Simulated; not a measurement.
# F6Y2, PBE: a self-consistent calculation at fixed positions

Program: an electronic-structure code (development build), plane waves with its own PAW datasets. The cell is a known structure type with other elements put in, then strained and with its atoms displaced. It was generated, and needn't be a real material.

## Input

Lengths are in Å, energies in eV and positions fractional. Keys for the starting density, mixing and convergence are left out.

```yaml
crystal:
  lattice:
    - [5.418013, 0.093948, 0.010459]
    - [-2.627645, 4.772365, -0.014122]
    - [-2.672162, 1.549927, 5.204411]
  atoms:
    - { symbol: F, position: [0.052678, 0.575223, 0.223342] }
    - { symbol: F, position: [0.447601, 0.198082, 0.305199] }
    - { symbol: F, position: [0.706783, 0.926585, 0.264147] }
    - { symbol: F, position: [0.920981, 0.392502, 0.740583] }
    - { symbol: F, position: [0.498895, 0.685453, 0.704377] }
    - { symbol: F, position: [0.226822, 0.089948, 0.734979] }
    - { symbol: "Y", position: [0.092884, 0.841544, 0.451359] }
    - { symbol: "Y", position: [0.888452, 0.230503, 0.49721] }
kpoints:
  mp_grid: { grid: [4, 4, 4], shift: [0.5, 0.5, 0.5] }
magnetization:
  spin_polarized: false
scf:
  occupations: { method: fermi_dirac }
  lower_state_search: "off"
hamiltonian:
  pseudopotentials: { kind: paw }
  xc: pbe
basis:
  ecutwfc: 420
```

## Result

- Free energy: -12558.6804 eV per cell, -1569.8350 eV per atom (its zero depends on the PAW datasets)
- Energy extrapolated to zero smearing: -12558.6804 eV per cell
- Valence electrons: 64
- k-points at the start of the run: 32
- Spin: not polarised

Electrons near each atom are the smooth valence density's integral over a sphere (radii in Å: F 0.96, Y 1.40). The spheres may overlap, only waves up to 11 Å⁻¹ are summed, and the values aren't ionic charges.

| Atom | Electrons |
|---|---|
| F 1 | 6.74 |
| F 2 | 6.75 |
| F 3 | 6.74 |
| F 4 | 6.76 |
| F 5 | 6.65 |
| F 6 | 6.73 |
| Y 7 | 8.99 |
| Y 8 | 9.59 |

Long-wave Fourier components of the smooth valence density, as its integral over the cell times exp(-iG·r), in electrons:

| h k l | d, Å | Re | Im |
|---|---|---|---|
| 0 0 1 | 5.213 | -20.1 | -2.21 |
| 0 1 0 | 4.609 | 4.82 | -2.99 |
| 1 0 0 | 4.583 | 10.1 | -0.60 |
| 1 -1 -1 | 4.454 | 6.89 | -4.48 |
| 0 1 1 | 4.094 | -2.77 | -2.59 |
| 1 0 -1 | 4.082 | -10.6 | -0.54 |
| 1 -1 0 | 4.008 | -8.40 | 0.20 |
| 0 1 -1 | 3.041 | -7.70 | 6.56 |
| 1 0 1 | 3.031 | -0.50 | -0.29 |
| 1 -1 -2 | 2.986 | -6.02 | -2.03 |
| 1 1 0 | 2.805 | -4.44 | -4.03 |
| 1 -2 -1 | 2.722 | -8.73 | 5.51 |
| 2 -1 -1 | 2.708 | -5.80 | 0.14 |
| 0 1 2 | 2.619 | 5.52 | 5.35 |

This state isn't known to be the ground state.
